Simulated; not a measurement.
# Ga2O6La2, a composed functional: a self-consistent calculation at fixed positions

Program: an electronic-structure code (development build), plane waves with its own PAW datasets. The cell matches entry 1521187 of the Crystallography Open Database, at 0.997 times its volume per atom.

## Input

Lengths are in Å, energies in eV and positions fractional. Keys for the starting density, mixing and convergence are left out.

```yaml
crystal:
  lattice:
    - [2.769023, 1.598699, 4.473679]
    - [-2.769023, 1.598699, 4.473679]
    - [0.0, -3.197387, 4.473679]
  atoms:
    - { symbol: Ga, position: [0.0, 0.0, 0.0] }
    - { symbol: Ga, position: [0.5, 0.5, 0.5] }
    - { symbol: O, position: [0.8048, 0.6952, 0.25] }
    - { symbol: O, position: [0.25, 0.8048, 0.6952] }
    - { symbol: O, position: [0.6952, 0.25, 0.8048] }
    - { symbol: O, position: [0.1952, 0.3048, 0.75] }
    - { symbol: O, position: [0.75, 0.1952, 0.3048] }
    - { symbol: O, position: [0.3048, 0.75, 0.1952] }
    - { symbol: La, position: [0.25, 0.25, 0.25] }
    - { symbol: La, position: [0.75, 0.75, 0.75] }
kpoints:
  mp_grid: { grid: [2, 2, 2], shift: [0, 0, 0] }
magnetization:
  spin_polarized: false
scf:
  occupations: { method: fermi_dirac }
hamiltonian:
  pseudopotentials: { kind: paw }
  xc: { exchange: pbesol, correlation: pbesol, exx: { coeff: 0.17 } }
basis:
  ecutwfc: 420
```

## Result

The hybrid ran on the mesh above. Its free energy and density were then corrected to a 4×4×4 mesh, by adding the change that a PBEsol run showed between the two meshes.

- Free energy: -23248.8551 eV per cell, -2324.8855 eV per atom (its zero depends on the PAW datasets)
- Valence electrons: 84
- k-points at the start of the run: 4
- Spin: not polarised

Electrons near each atom are the smooth valence density's integral over a sphere (radii in Å: Ga 1.40, O 0.95, La 1.40). The spheres may overlap, only waves up to 11 Å⁻¹ are summed, and the values aren't ionic charges.

| Atom | Electrons |
|---|---|
| Ga 1 | 13.08 |
| Ga 2 | 13.08 |
| O 3 | 5.74 |
| O 4 | 5.74 |
| O 5 | 5.74 |
| O 6 | 5.74 |
| O 7 | 5.74 |
| O 8 | 5.74 |
| La 9 | 8.10 |
| La 10 | 8.10 |

Long-wave Fourier components of the smooth valence density, as its integral over the cell times exp(-iG·r), in electrons:

| h k l | d, Å | Re | Im |
|---|---|---|---|
| 0 1 1 | 3.902 | 17.8 | 0.00 |
| 1 1 0 | 3.902 | 17.8 | 0.00 |
| 1 0 1 | 3.902 | 17.8 | 0.00 |
| 0 1 -1 | 2.769 | 14.6 | 0.00 |
| 1 0 -1 | 2.769 | 14.6 | 0.00 |
| 1 -1 0 | 2.769 | 14.6 | 0.00 |
| 1 2 1 | 2.749 | 16.4 | 0.00 |
| 1 1 2 | 2.749 | 16.4 | 0.00 |
| 2 1 1 | 2.749 | 16.4 | 0.00 |
| 0 2 1 | 2.354 | -9.78 | 0.00 |
| 1 2 0 | 2.354 | 9.78 | 0.00 |
| 2 1 0 | 2.354 | -9.78 | 0.00 |
| 0 1 2 | 2.354 | 9.78 | 0.00 |
| 1 0 2 | 2.354 | -9.78 | 0.00 |

This state isn't known to be the ground state.
